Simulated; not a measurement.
# F10K4Sb2, PBE: a self-consistent calculation at fixed positions

Program: an electronic-structure code (development build), plane waves with its own PAW datasets. The cell is disordered. It was generated, and needn't be a real material.

## Input

Lengths are in Å, energies in eV and positions fractional. Keys for the starting density, mixing and convergence are left out.

```yaml
crystal:
  lattice:
    - [6.703414, 0.294941, -1.063013]
    - [-0.63368, 6.338819, -1.351039]
    - [1.001839, 0.495231, 6.880727]
  atoms:
    - { symbol: F, position: [0.343404, 0.855482, 0.868687] }
    - { symbol: F, position: [0.297554, 0.074285, 0.559036] }
    - { symbol: F, position: [0.370309, 0.208161, 0.277195] }
    - { symbol: F, position: [0.338847, 0.343803, 0.530296] }
    - { symbol: F, position: [0.222325, 0.528431, 0.740544] }
    - { symbol: F, position: [0.186532, 0.734368, 0.599113] }
    - { symbol: F, position: [0.842499, 0.153974, 0.766248] }
    - { symbol: F, position: [0.191475, 0.406761, 0.331487] }
    - { symbol: K, position: [0.671443, 0.971191, 0.39345] }
    - { symbol: K, position: [0.166518, 0.79342, 0.213143] }
    - { symbol: K, position: [0.470977, 0.267741, 0.903991] }
    - { symbol: K, position: [0.741042, 0.767298, 0.864495] }
    - { symbol: Sb, position: [0.013792, 0.227621, 0.064327] }
    - { symbol: Sb, position: [0.94332, 0.390623, 0.560625] }
    - { symbol: F, position: [0.107412, 0.933029, 0.789149] }
    - { symbol: F, position: [0.438228, 0.604672, 0.543014] }
kpoints:
  mp_grid: { grid: [3, 3, 3], shift: [0.5, 0.5, 0.5] }
magnetization:
  spin_polarized: false
scf:
  occupations: { method: fermi_dirac }
  lower_state_search: "off"
hamiltonian:
  pseudopotentials: { kind: paw }
  xc: pbe
basis:
  ecutwfc: 420
```

## Result

- Free energy: -27186.9523 eV per cell, -1699.1845 eV per atom (its zero depends on the PAW datasets)
- Energy extrapolated to zero smearing: -27186.7913 eV per cell
- Valence electrons: 136
- k-points at the start of the run: 14
- Spin: not polarised

Electrons near each atom are the smooth valence density's integral over a sphere (radii in Å: F 0.96, K 1.40, Sb 1.40). The spheres may overlap, only waves up to 11 Å⁻¹ are summed, and the values aren't ionic charges.

| Atom | Electrons |
|---|---|
| F 1 | 6.61 |
| F 2 | 6.54 |
| F 3 | 6.64 |
| F 4 | 6.54 |
| F 5 | 6.60 |
| F 6 | 6.55 |
| F 7 | 6.67 |
| F 8 | 6.68 |
| K 9 | 7.82 |
| K 10 | 7.83 |
| K 11 | 7.84 |
| K 12 | 7.84 |
| Sb 13 | 12.84 |
| Sb 14 | 12.72 |
| F 15 | 6.55 |
| F 16 | 6.55 |

Long-wave Fourier components of the smooth valence density, as the integral over the cell of the density times exp(-iG·r), in electrons:

| h k l | d, Å | Re | Im |
|---|---|---|---|
| 0 0 1 | 6.892 | -15.6 | 19.4 |
| 1 0 0 | 6.792 | 12.5 | -33.3 |
| 0 1 0 | 6.437 | 1.46 | -16.7 |
| 0 1 -1 | 5.101 | 26.1 | 2.04 |
| 1 0 -1 | 4.869 | 7.83 | 8.98 |
| 1 0 1 | 4.806 | 3.61 | 12.3 |
| 1 -1 0 | 4.726 | -5.59 | 15.2 |
| 1 1 0 | 4.619 | -1.37 | 0.41 |
| 0 1 1 | 4.388 | 5.07 | -0.27 |
| 1 -1 1 | 4.096 | 8.53 | -10.1 |
| 1 1 -1 | 4.062 | 3.66 | -23.1 |
| 1 -1 -1 | 3.726 | 6.32 | 0.27 |
| 1 1 1 | 3.646 | 12.6 | 6.66 |
| 0 0 2 | 3.446 | 2.08 | 1.74 |

This state isn't known to be the ground state.
